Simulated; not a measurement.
# Na2MgC2O6, RPBE: a self-consistent calculation at fixed positions

Program: an electronic-structure code (development build), plane waves with its own PAW datasets. The cell is strained, with displaced atoms. It was generated, and needn't be a real material.

## Input

Lengths are in Å, energies in eV and positions fractional. Keys for the starting density, mixing and convergence are left out.

```yaml
crystal:
  lattice:
    - [2.617304, 4.492745, 0.146884]
    - [-2.502969, 4.426734, 0.097921]
    - [0.016078, -2.81673, 5.284363]
  atoms:
    - { symbol: Na, position: [0.204247, 0.193211, 0.58397] }
    - { symbol: Na, position: [0.795496, 0.804149, 0.408087] }
    - { symbol: Mg, position: [0.994717, 0.98691, 0.986594] }
    - { symbol: C, position: [0.581035, 0.58981, 0.781884] }
    - { symbol: C, position: [0.426785, 0.393216, 0.229148] }
    - { symbol: O, position: [0.806506, 0.297148, 0.759882] }
    - { symbol: O, position: [0.64991, 0.830647, 0.778829] }
    - { symbol: O, position: [0.314004, 0.665256, 0.775807] }
    - { symbol: O, position: [0.206258, 0.71102, 0.236428] }
    - { symbol: O, position: [0.351366, 0.177504, 0.237827] }
    - { symbol: O, position: [0.689531, 0.317164, 0.218454] }
kpoints:
  mp_grid: { grid: [4, 4, 4], shift: [0.0, 0.0, 0.5] }
magnetization:
  spin_polarized: false
scf:
  occupations: { method: fermi_dirac, width: 0.0168 }
  lower_state_search: "off"
hamiltonian:
  pseudopotentials: { kind: paw }
  xc: rpbe
basis:
  ecutwfc: 420
```

## Result

- Free energy: -8829.1582 eV per cell, -802.6507 eV per atom (its zero depends on the PAW datasets)
- Energy extrapolated to zero smearing: -8829.1582 eV per cell
- Valence electrons: 72
- k-points at the start of the run: 32
- Spin: not polarised

Electrons near each atom are the smooth valence density's integral over a sphere (radii in Å: Na 1.40, Mg 1.40, C 1.06, O 0.95). The spheres may overlap, only waves up to 11 Å⁻¹ are summed, and the values aren't ionic charges.

| Atom | Electrons |
|---|---|
| Na 1 | 8.33 |
| Na 2 | 8.30 |
| Mg 3 | 9.40 |
| C 4 | 5.47 |
| C 5 | 5.42 |
| O 6 | 5.90 |
| O 7 | 5.80 |
| O 8 | 6.07 |
| O 9 | 5.82 |
| O 10 | 5.87 |
| O 11 | 6.05 |

Long-wave Fourier components of the smooth valence density, as the integral over the cell of the density times exp(-iG·r), in electrons:

| h k l | d, Å | Re | Im |
|---|---|---|---|
| 0 0 1 | 5.359 | 0.38 | 0.29 |
| 1 0 0 | 4.372 | 0.42 | 0.32 |
| 0 1 0 | 4.248 | 6.03 | 0.19 |
| 1 1 -1 | 4.231 | 3.94 | 0.39 |
| 1 1 0 | 3.992 | 6.88 | 1.08 |
| 1 0 -1 | 3.845 | 5.92 | 0.05 |
| 0 1 -1 | 3.834 | 6.11 | 1.29 |
| 1 0 1 | 3.062 | -0.56 | 1.82 |
| 0 1 1 | 2.982 | -0.52 | 1.06 |
| 1 1 -2 | 2.904 | -1.31 | 0.53 |
| 0 0 2 | 2.679 | -15.0 | 2.03 |
| 1 1 1 | 2.679 | 28.6 | 1.52 |
| 2 1 -1 | 2.596 | 14.5 | -0.48 |
| 0 1 -2 | 2.580 | 27.3 | -0.78 |

This state isn't known to be the ground state.
